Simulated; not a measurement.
# Zn2F4, PBE: a self-consistent calculation at fixed positions

Program: an electronic-structure code (development build), plane waves with its own PAW datasets. The cell is a slab in vacuum. It was generated, and needn't be a real material.

## Input

Lengths are in Å, energies in eV and positions fractional. Keys for the starting density, mixing and convergence are left out.

```yaml
crystal:
  lattice:
    - [3.084883, 0.0, 0.0]
    - [0.02588, 6.553029, 0.0]
    - [0.0, 0.0, 14.253835]
  atoms:
    - { symbol: Zn, position: [0.971962, 0.083921, 0.04401] }
    - { symbol: Zn, position: [0.491145, 0.578133, 0.042669] }
    - { symbol: F, position: [0.900132, 0.435197, 0.042687] }
    - { symbol: F, position: [0.530289, 0.611735, 0.202055] }
    - { symbol: F, position: [0.983211, 0.800298, 0.038961] }
    - { symbol: F, position: [0.517112, 0.095848, 0.149135] }
kpoints:
  mp_grid: { grid: [6, 3, 1], shift: [0.5, 0.5, 0.0] }
magnetization:
  spin_polarized: false
scf:
  occupations: { method: fermi_dirac }
  lower_state_search: "off"
hamiltonian:
  pseudopotentials: { kind: paw }
  xc: pbe
basis:
  ecutwfc: 420
```

## Result

- Free energy: -9867.7788 eV per cell, -1644.6298 eV per atom (its zero depends on the PAW datasets)
- Energy extrapolated to zero smearing: -9867.7195 eV per cell
- Valence electrons: 52
- k-points at the start of the run: 9
- Spin: not polarised

Electrons near each atom are the smooth valence density's integral over a sphere (radii in Å: Zn 1.40, F 0.96). The spheres may overlap, only waves up to 11 Å⁻¹ are summed, and the values aren't ionic charges.

| Atom | Electrons |
|---|---|
| Zn 1 | 11.24 |
| Zn 2 | 12.53 |
| F 3 | 6.89 |
| F 4 | 6.47 |
| F 5 | 6.72 |
| F 6 | 6.58 |

Long-wave Fourier components of the smooth valence density, as its integral over the cell times exp(-iG·r), in electrons:

| h k l | d, Å | Re | Im |
|---|---|---|---|
| 0 0 1 | 14.254 | 41.9 | -22.3 |
| 0 0 2 | 7.127 | 22.6 | -28.3 |
| 0 1 0 | 6.553 | -3.83 | 3.94 |
| 0 1 1 | 5.954 | -0.48 | 3.86 |
| 0 1 -1 | 5.954 | -4.07 | 0.76 |
| 0 1 2 | 4.824 | -0.80 | 0.35 |
| 0 1 -2 | 4.824 | -1.20 | 0.87 |
| 0 0 3 | 4.751 | 11.7 | -21.5 |
| 0 1 3 | 3.847 | -5.52 | 0.85 |
| 0 1 -3 | 3.847 | -2.06 | 4.46 |
| 0 0 4 | 3.563 | 11.8 | -17.2 |
| 0 2 0 | 3.276 | 11.4 | -18.1 |
| 0 2 1 | 3.193 | -2.06 | -16.5 |
| 0 2 -1 | 3.193 | 21.0 | -6.81 |

This state isn't known to be the ground state.
